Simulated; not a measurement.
# Zr2Fe2Cl11, PBE: a self-consistent calculation at fixed positions

Program: an electronic-structure code (development build), plane waves with its own PAW datasets. The cell is a crystal's, with a point defect. It was generated, and needn't be a real material.

## Input

Lengths are in Å, energies in eV and positions fractional. Keys for the starting density, mixing and convergence are left out.

```yaml
crystal:
  lattice:
    - [3.108625, 5.482068, 0.022413]
    - [-3.194526, 5.531664, -0.022146]
    - [0.083588, 0.00029, 11.61461]
  atoms:
    - { symbol: Zr, position: [0.664458, 0.669917, 0.752982], spin: 0.0 }
    - { symbol: Zr, position: [0.326163, 0.33791, 0.246807], spin: 0.0 }
    - { symbol: Fe, position: [0.995128, 0.996578, 0.752894], spin: 4.0 }
    - { symbol: Fe, position: [0.002704, 0.001395, 0.246621], spin: 4.0 }
    - { symbol: Cl, position: [0.319881, 0.980701, 0.628549], spin: 0.0 }
    - { symbol: Cl, position: [0.670901, 0.339286, 0.626827], spin: 0.0 }
    - { symbol: Cl, position: [0.999403, 0.679827, 0.625492], spin: 0.0 }
    - { symbol: Cl, position: [0.69012, 0.969347, 0.863786], spin: 0.0 }
    - { symbol: Cl, position: [0.967285, 0.342732, 0.863759], spin: 0.0 }
    - { symbol: Cl, position: [0.651078, 0.03772, 0.369033], spin: 0.0 }
    - { symbol: Cl, position: [0.309099, 0.678148, 0.36775], spin: 0.0 }
    - { symbol: Cl, position: [0.0165, 0.30802, 0.36835], spin: 0.0 }
    - { symbol: Cl, position: [0.295164, 0.031, 0.133978], spin: 0.0 }
    - { symbol: Cl, position: [0.026076, 0.67346, 0.131986], spin: 0.0 }
    - { symbol: Cl, position: [0.647734, 0.32091, 0.131548], spin: 0.0 }
kpoints:
  mp_grid: { grid: [4, 3, 2], shift: [0.5, 0.0, 0.5] }
magnetization:
  spin_polarized: true
scf:
  occupations: { method: cold, width: 0.2679 }
hamiltonian:
  pseudopotentials: { kind: paw }
  xc: pbe
total_charge: -2
basis:
  ecutwfc: 420
```

## Result

- Free energy: -29211.1594 eV per cell, -1947.4106 eV per atom (its zero depends on the PAW datasets)
- Energy extrapolated to zero smearing: -29211.1502 eV per cell
- Valence electrons: 135
- k-points at the start of the run: 12
- Spin: collinear
- Total spin moment of the cell: about 5.0 μB

Electrons near each atom are the smooth valence density's integral over a sphere (radii in Å: Zr 1.40, Fe 1.40, Cl 1.28). The spheres may overlap, only waves up to 11 Å⁻¹ are summed, and the values aren't ionic charges. The spin moments are the program's own, from other spheres that don't overlap.

| Atom | Electrons | Spin moment, μB |
|---|---|---|
| Zr 1 | 10.12 | -0.44 |
| Zr 2 | 10.21 | -0.20 |
| Fe 3 | 15.25 | 2.91 |
| Fe 4 | 15.41 | 2.98 |
| Cl 5 | 6.27 | 0.01 |
| Cl 6 | 6.26 | 0.02 |
| Cl 7 | 6.25 | 0.02 |
| Cl 8 | 6.35 | 0.01 |
| Cl 9 | 6.32 | 0.02 |
| Cl 10 | 6.30 | 0.03 |
| Cl 11 | 6.29 | 0.04 |
| Cl 12 | 6.31 | 0.03 |
| Cl 13 | 6.35 | 0.03 |
| Cl 14 | 6.33 | 0.03 |
| Cl 15 | 6.33 | 0.02 |

Long-wave Fourier components of the smooth valence density, as its integral over the cell times exp(-iG·r), in electrons:

| h k l | d, Å | Re | Im |
|---|---|---|---|
| 0 0 1 | 11.614 | -4.39 | -5.15 |
| 0 0 2 | 5.807 | -52.8 | -6.16 |
| 0 1 0 | 5.507 | 23.2 | -4.96 |
| 1 1 0 | 5.506 | 17.3 | 1.29 |
| 1 0 0 | 5.433 | 24.3 | 3.13 |
| 0 1 -1 | 5.000 | 17.1 | -4.05 |
| 1 1 1 | 4.976 | 12.7 | -3.59 |
| 1 1 -1 | 4.975 | -20.0 | 4.84 |
| 0 1 1 | 4.952 | -14.0 | -1.51 |
| 1 0 1 | 4.945 | -20.4 | 5.54 |
| 1 0 -1 | 4.898 | 25.0 | 1.93 |
| 0 1 -2 | 4.021 | -22.5 | -2.14 |
| 1 1 2 | 3.996 | -16.5 | -5.82 |
| 1 1 -2 | 3.995 | -18.7 | 5.77 |

This state isn't known to be the ground state.
